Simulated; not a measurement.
# PbCsBr3, PBE: a self-consistent calculation at fixed positions

Program: an electronic-structure code (development build), plane waves with its own PAW datasets. The cell is strained, with displaced atoms. It was generated, and needn't be a real material.

## Input

Lengths are in Å, energies in eV and positions fractional. Keys for the starting density, mixing and convergence are left out.

```yaml
crystal:
  lattice:
    - [5.558877, -0.101933, -0.107825]
    - [-0.101933, 5.793104, 0.024758]
    - [-0.107825, 0.024758, 5.362649]
  atoms:
    - { symbol: Pb, position: [0.509113, 0.453792, 0.514025] }
    - { symbol: Cs, position: [0.011969, 0.989375, 0.941604] }
    - { symbol: Br, position: [0.008461, 0.516057, 0.467645] }
    - { symbol: Br, position: [0.47647, 0.963799, 0.492632] }
    - { symbol: Br, position: [0.44303, 0.514165, 0.018879] }
kpoints:
  mp_grid: { grid: [3, 3, 4], shift: [0.0, 0.0, 0.5] }
magnetization:
  spin_polarized: false
scf:
  occupations: { method: fermi_dirac }
  lower_state_search: "off"
hamiltonian:
  pseudopotentials: { kind: paw }
  xc: pbe
basis:
  ecutwfc: 420
```

## Result

- Free energy: -25932.4490 eV per cell, -5186.4898 eV per atom (its zero depends on the PAW datasets)
- Energy extrapolated to zero smearing: -25932.4490 eV per cell
- Valence electrons: 44
- k-points at the start of the run: 18
- Spin: not polarised

Electrons near each atom are the smooth valence density's integral over a sphere (radii in Å: Pb 1.40, Cs 1.40, Br 1.40). The spheres may overlap, only waves up to 11 Å⁻¹ are summed, and the values aren't ionic charges.

| Atom | Electrons |
|---|---|
| Pb 1 | 12.01 |
| Cs 2 | 6.68 |
| Br 3 | 6.14 |
| Br 4 | 6.11 |
| Br 5 | 6.18 |

Long-wave Fourier components of the smooth valence density, as its integral over the cell times exp(-iG·r), in electrons:

| h k l | d, Å | Re | Im |
|---|---|---|---|
| 0 1 0 | 5.790 | -10.2 | -0.49 |
| 1 0 0 | 5.553 | -10.1 | -2.86 |
| 0 0 1 | 5.359 | -10.6 | 1.19 |
| 1 -1 0 | 4.081 | 8.86 | -1.92 |
| 0 1 1 | 3.949 | 9.26 | 3.98 |
| 1 1 0 | 3.938 | 9.57 | 2.34 |
| 1 0 -1 | 3.934 | 9.77 | -2.12 |
| 0 1 -1 | 3.918 | 8.62 | -0.03 |
| 1 0 1 | 3.783 | 9.17 | -0.89 |
| 1 -1 -1 | 3.302 | 4.84 | 1.23 |
| 1 1 -1 | 3.208 | 4.73 | -2.62 |
| 1 -1 1 | 3.194 | 5.49 | 5.84 |
| 1 1 1 | 3.140 | 4.39 | 1.92 |
| 0 2 0 | 2.895 | 16.5 | 4.54 |

This state isn't known to be the ground state.
